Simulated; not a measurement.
# Sn2Al2Sr3, PBE: a self-consistent calculation at fixed positions

Program: an electronic-structure code (development build), plane waves with its own PAW datasets. The cell is strained, with displaced atoms. It was generated, and needn't be a real material.

## Input

Lengths are in Å, energies in eV and positions fractional. Keys for the starting density, mixing and convergence are left out.

```yaml
crystal:
  lattice:
    - [-0.011257, -0.002874, 5.063112]
    - [4.613676, -0.047174, -0.010166]
    - [2.207896, 9.956664, -2.542393]
  atoms:
    - { symbol: Sn, position: [0.328316, 0.655823, 0.727101] }
    - { symbol: Sn, position: [0.573444, 0.357329, 0.289332] }
    - { symbol: Al, position: [0.464353, 0.060034, 0.877188] }
    - { symbol: Al, position: [0.553017, 0.968188, 0.132957] }
    - { symbol: Sr, position: [0.006372, 0.480007, 0.007795] }
    - { symbol: Sr, position: [0.141835, 0.82926, 0.351953] }
    - { symbol: Sr, position: [0.810007, 0.178903, 0.626507] }
kpoints:
  mp_grid: { grid: [4, 4, 2], shift: [0.5, 0.0, 0.5] }
magnetization:
  spin_polarized: false
scf:
  occupations: { method: gaussian, width: 0.0411 }
  lower_state_search: "off"
hamiltonian:
  pseudopotentials: { kind: paw }
  xc: pbe
basis:
  ecutwfc: 420
```

## Result

- Free energy: -23759.2688 eV per cell, -3394.1813 eV per atom (its zero depends on the PAW datasets)
- Energy extrapolated to zero smearing: -23759.2666 eV per cell
- Valence electrons: 64
- k-points at the start of the run: 16
- Spin: not polarised

Electrons near each atom are the smooth valence density's integral over a sphere (radii in Å: Sn 1.40, Al 1.40, Sr 1.40). The spheres may overlap, only waves up to 11 Å⁻¹ are summed, and the values aren't ionic charges.

| Atom | Electrons |
|---|---|
| Sn 1 | 12.31 |
| Sn 2 | 12.35 |
| Al 3 | 1.99 |
| Al 4 | 2.02 |
| Sr 5 | 7.98 |
| Sr 6 | 8.02 |
| Sr 7 | 7.99 |

Long-wave Fourier components of the smooth valence density, as its integral over the cell times exp(-iG·r), in electrons:

| h k l | d, Å | Re | Im |
|---|---|---|---|
| 0 0 1 | 9.977 | -4.18 | -1.11 |
| 0 0 2 | 4.989 | -16.0 | 1.17 |
| 1 0 -1 | 4.909 | -2.59 | -3.79 |
| 1 0 0 | 4.906 | -4.47 | -3.94 |
| 0 1 0 | 4.515 | -10.4 | -0.71 |
| 0 1 1 | 4.474 | -13.5 | 0.73 |
| 1 0 -2 | 4.031 | 11.4 | 7.69 |
| 1 0 1 | 4.026 | 9.39 | 1.18 |
| 0 1 -1 | 3.828 | 1.87 | 0.18 |
| 0 1 2 | 3.754 | 0.44 | -3.88 |
| 1 -1 -1 | 3.417 | 20.3 | 8.78 |
| 1 1 0 | 3.402 | 20.9 | 5.85 |
| 0 0 3 | 3.326 | 22.5 | -0.43 |
| 1 -1 0 | 3.248 | -13.7 | -1.00 |

This state isn't known to be the ground state.
